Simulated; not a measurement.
# SrCrHNi, a composed functional +U: a self-consistent calculation at fixed positions

Program: an electronic-structure code (development build), plane waves with its own PAW datasets. The cell is a known structure type with other elements put in, at an estimated volume. It was generated, and needn't be a real material.

## Input

Lengths are in Å, energies in eV and positions fractional. Keys for the starting density, mixing and convergence are left out.

```yaml
crystal:
  lattice:
    - [4.11876803, 0.0, 0.0]
    - [-2.05938351, 3.56696145, 0.0]
    - [0.0, 0.0, 4.76953476]
  symmetry: { detect: false, time_reversal: true }
  atoms:
    - { symbol: Sr, position: [0.0, 0.0, 0.0] }
    - { symbol: Cr, position: [0.3333, 0.6667, 0.4521], spin: 3 }
    - { symbol: H, position: [0.6667, 0.3333, 0.9366] }
    - { symbol: Ni, position: [0.6667, 0.3333, 0.6006], spin: 2 }
kpoints:
  mp_grid: { grid: [5, 5, 4], shift: [0.0, 0.0, 0.0] }
magnetization:
  spin_polarized: true
scf:
  occupations: { method: fermi_dirac, width: 0.0201 }
  lower_state_search: full
hamiltonian:
  pseudopotentials: { kind: paw }
  xc:
    exchange: { pbe: { weight: 1.0, kappa: 0.475, mu: 0.2228 } }
    correlation: { pbe: 1.0 }
  hubbard:
    projectors: all-electron-ortho-atomic
    sites:
      - { species: Cr, l: d, u_eff: 1.4 }
      - { species: Ni, l: d, u_eff: 6.14 }
basis:
  ecutwfc: 420
```

## Result

- Free energy: -12756.9366 eV per cell, -3189.2341 eV per atom (its zero depends on the PAW datasets)
- Energy extrapolated to zero smearing: -12756.9351 eV per cell
- Valence electrons: 43
- k-points at the start of the run: 51
- Spin: collinear
- Total spin moment of the cell: about 3.8 μB

Electrons near each atom are the smooth valence density's integral over a sphere (radii in Å: Sr 1.40, Cr 1.40, H 0.66, Ni 1.38). The spheres may overlap, only waves up to 11 Å⁻¹ are summed, and the values aren't ionic charges. The spin moments are the program's own, from other spheres that don't overlap.

| Atom | Electrons | Spin moment, μB |
|---|---|---|
| Sr 1 | 8.13 | 0.02 |
| Cr 2 | 13.09 | 3.72 |
| H 3 | 0.70 | 0.03 |
| Ni 4 | 17.67 | -0.65 |

Long-wave Fourier components of the smooth valence density, as its integral over the cell times exp(-iG·r), in electrons:

| h k l | d, Å | Re | Im |
|---|---|---|---|
| 0 0 1 | 4.769 | -16.4 | 6.34 |
| 0 1 0 | 3.567 | -7.32 | -4.46 |
| 1 0 0 | 3.567 | -7.32 | 4.46 |
| 1 -1 0 | 3.567 | -7.33 | -4.46 |
| 0 1 1 | 2.857 | 23.1 | -1.55 |
| 0 1 -1 | 2.857 | 4.35 | 3.89 |
| 1 0 1 | 2.857 | 4.35 | -3.89 |
| 1 0 -1 | 2.857 | 23.1 | 1.55 |
| 1 -1 1 | 2.857 | 23.1 | -1.56 |
| 1 -1 -1 | 2.857 | 4.36 | 3.89 |
| 0 0 2 | 2.385 | 13.9 | -6.46 |
| 1 1 0 | 2.059 | 20.6 | 0.00 |
| 1 -2 0 | 2.059 | 20.6 | 0.00 |
| 2 -1 0 | 2.059 | 20.6 | 0.00 |

This state isn't known to be the ground state.
